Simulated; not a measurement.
# Zr4B4Au2, PBE: a self-consistent calculation at fixed positions

Program: an electronic-structure code (development build), plane waves with its own PAW datasets. The cell is a known structure type with other elements put in, at an estimated volume. It was generated, and needn't be a real material.

## Input

Lengths are in Å, energies in eV and positions fractional. Keys for the starting density, mixing and convergence are left out.

```yaml
crystal:
  lattice:
    - [3.493533, 0.0, 0.0]
    - [-1.746766, 3.02549, 0.0]
    - [0.0, 0.0, 12.401025]
  atoms:
    - { symbol: Zr, position: [0.3333, 0.6667, 0.8975] }
    - { symbol: Zr, position: [0.6666, 0.3333, 0.3975] }
    - { symbol: Zr, position: [0.3333, 0.6667, 0.6025] }
    - { symbol: Zr, position: [0.6667, 0.3334, 0.1025] }
    - { symbol: B, position: [0.3333, 0.6667, 0.0809] }
    - { symbol: B, position: [0.6666, 0.3333, 0.5809] }
    - { symbol: B, position: [0.3333, 0.6667, 0.4191] }
    - { symbol: B, position: [0.6667, 0.3334, 0.9191] }
    - { symbol: Au, position: [0.0, 0.0, 0.25] }
    - { symbol: Au, position: [0.0, 0.0, 0.75] }
kpoints:
  mp_grid: { grid: [6, 6, 2], shift: [0.0, 0.0, 0.5] }
magnetization:
  spin_polarized: false
scf:
  occupations: { method: fermi_dirac }
  lower_state_search: "off"
hamiltonian:
  pseudopotentials: { kind: paw }
  xc: pbe
basis:
  ecutwfc: 420
```

## Result

- Free energy: -43647.2811 eV per cell, -4364.7281 eV per atom (its zero depends on the PAW datasets)
- Energy extrapolated to zero smearing: -43647.1647 eV per cell
- Valence electrons: 98
- k-points at the start of the run: 21
- Spin: not polarised

Electrons near each atom are the smooth valence density's integral over a sphere (radii in Å: Zr 1.40, B 1.15, Au 1.40). The spheres may overlap, only waves up to 11 Å⁻¹ are summed, and the values aren't ionic charges.

| Atom | Electrons |
|---|---|
| Zr 1 | 10.97 |
| Zr 2 | 10.97 |
| Zr 3 | 10.97 |
| Zr 4 | 10.97 |
| B 5 | 3.40 |
| B 6 | 3.40 |
| B 7 | 3.40 |
| B 8 | 3.40 |
| Au 9 | 18.14 |
| Au 10 | 18.14 |

Long-wave Fourier components of the smooth valence density, as its integral over the cell times exp(-iG·r), in electrons:

| h k l | d, Å | Re | Im |
|---|---|---|---|
| 0 0 2 | 6.200 | -16.9 | 0.00 |
| 0 0 4 | 3.100 | 0.22 | 0.00 |
| 0 1 0 | 3.026 | 8.53 | 0.00 |
| 1 0 0 | 3.026 | 8.53 | 0.00 |
| 1 -1 0 | 3.026 | 8.52 | 0.00 |
| 0 1 1 | 2.939 | -9.69 | 0.00 |
| 0 1 -1 | 2.939 | 9.69 | 0.00 |
| 1 0 1 | 2.939 | 9.69 | 0.00 |
| 1 0 -1 | 2.939 | -9.69 | 0.00 |
| 1 -1 1 | 2.939 | -9.69 | 0.00 |
| 1 -1 -1 | 2.939 | 9.69 | 0.00 |
| 0 1 2 | 2.719 | -25.6 | 0.00 |
| 0 1 -2 | 2.719 | -25.6 | 0.00 |
| 1 0 2 | 2.719 | -25.6 | 0.00 |

This state isn't known to be the ground state.
